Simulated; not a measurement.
# YAg4Sb2, PBE: a self-consistent calculation at fixed positions

Program: an electronic-structure code (development build), plane waves with its own PAW datasets. The cell is a known structure type with other elements put in, then strained and with its atoms displaced. It was generated, and needn't be a real material.

## Input

Lengths are in Å, energies in eV and positions fractional. Keys for the starting density, mixing and convergence are left out.

```yaml
crystal:
  lattice:
    - [2.261144, 3.884095, -0.003823]
    - [-2.352231, 3.936684, 0.024553]
    - [-0.019073, -2.586076, 8.143501]
  atoms:
    - { symbol: "Y", position: [0.976275, 0.106333, 0.01622] }
    - { symbol: Ag, position: [0.116839, 0.215049, 0.430163] }
    - { symbol: Ag, position: [0.859747, 0.898643, 0.570059] }
    - { symbol: Ag, position: [0.365185, 0.487648, 0.312639] }
    - { symbol: Ag, position: [0.481665, 0.584539, 0.664924] }
    - { symbol: Sb, position: [0.260686, 0.287225, 0.763167] }
    - { symbol: Sb, position: [0.805634, 0.77477, 0.207871] }
kpoints:
  mp_grid: { grid: [5, 5, 3], shift: [0.5, 0.5, 0.0] }
magnetization:
  spin_polarized: false
scf:
  occupations: { method: gaussian, width: 0.0114 }
  lower_state_search: "off"
hamiltonian:
  pseudopotentials: { kind: paw }
  xc: pbe
basis:
  ecutwfc: 420
```

## Result

- Free energy: -47179.0252 eV per cell, -6739.8607 eV per atom (its zero depends on the PAW datasets)
- Energy extrapolated to zero smearing: -47179.0250 eV per cell
- Valence electrons: 117
- k-points at the start of the run: 38
- Spin: not polarised

Electrons near each atom are the smooth valence density's integral over a sphere (radii in Å: Y 1.40, Ag 1.40, Sb 1.40). The spheres may overlap, only waves up to 11 Å⁻¹ are summed, and the values aren't ionic charges.

| Atom | Electrons |
|---|---|
| Y 1 | 8.84 |
| Ag 2 | 18.21 |
| Ag 3 | 18.20 |
| Ag 4 | 18.42 |
| Ag 5 | 18.35 |
| Sb 6 | 13.30 |
| Sb 7 | 13.48 |

Long-wave Fourier components of the smooth valence density, as its integral over the cell times exp(-iG·r), in electrons:

| h k l | d, Å | Re | Im |
|---|---|---|---|
| 0 0 1 | 8.150 | -33.9 | -1.65 |
| 0 0 2 | 4.075 | -12.1 | -7.75 |
| 0 1 0 | 3.969 | -7.95 | -3.35 |
| 1 0 0 | 3.878 | 5.49 | -10.8 |
| 1 1 -1 | 3.857 | -7.68 | -9.92 |
| 0 1 -1 | 3.798 | 1.07 | -2.19 |
| 1 0 -1 | 3.753 | -2.31 | 15.4 |
| 1 1 0 | 3.729 | 2.02 | 12.5 |
| 0 1 1 | 3.375 | 5.70 | 1.34 |
| 1 0 1 | 3.296 | 1.91 | -2.41 |
| 1 1 -2 | 3.286 | -2.64 | -4.42 |
| 0 1 -2 | 3.082 | 0.39 | -0.78 |
| 1 0 -2 | 3.077 | 0.72 | 7.29 |
| 1 1 1 | 3.061 | 2.90 | 0.50 |

This state isn't known to be the ground state.
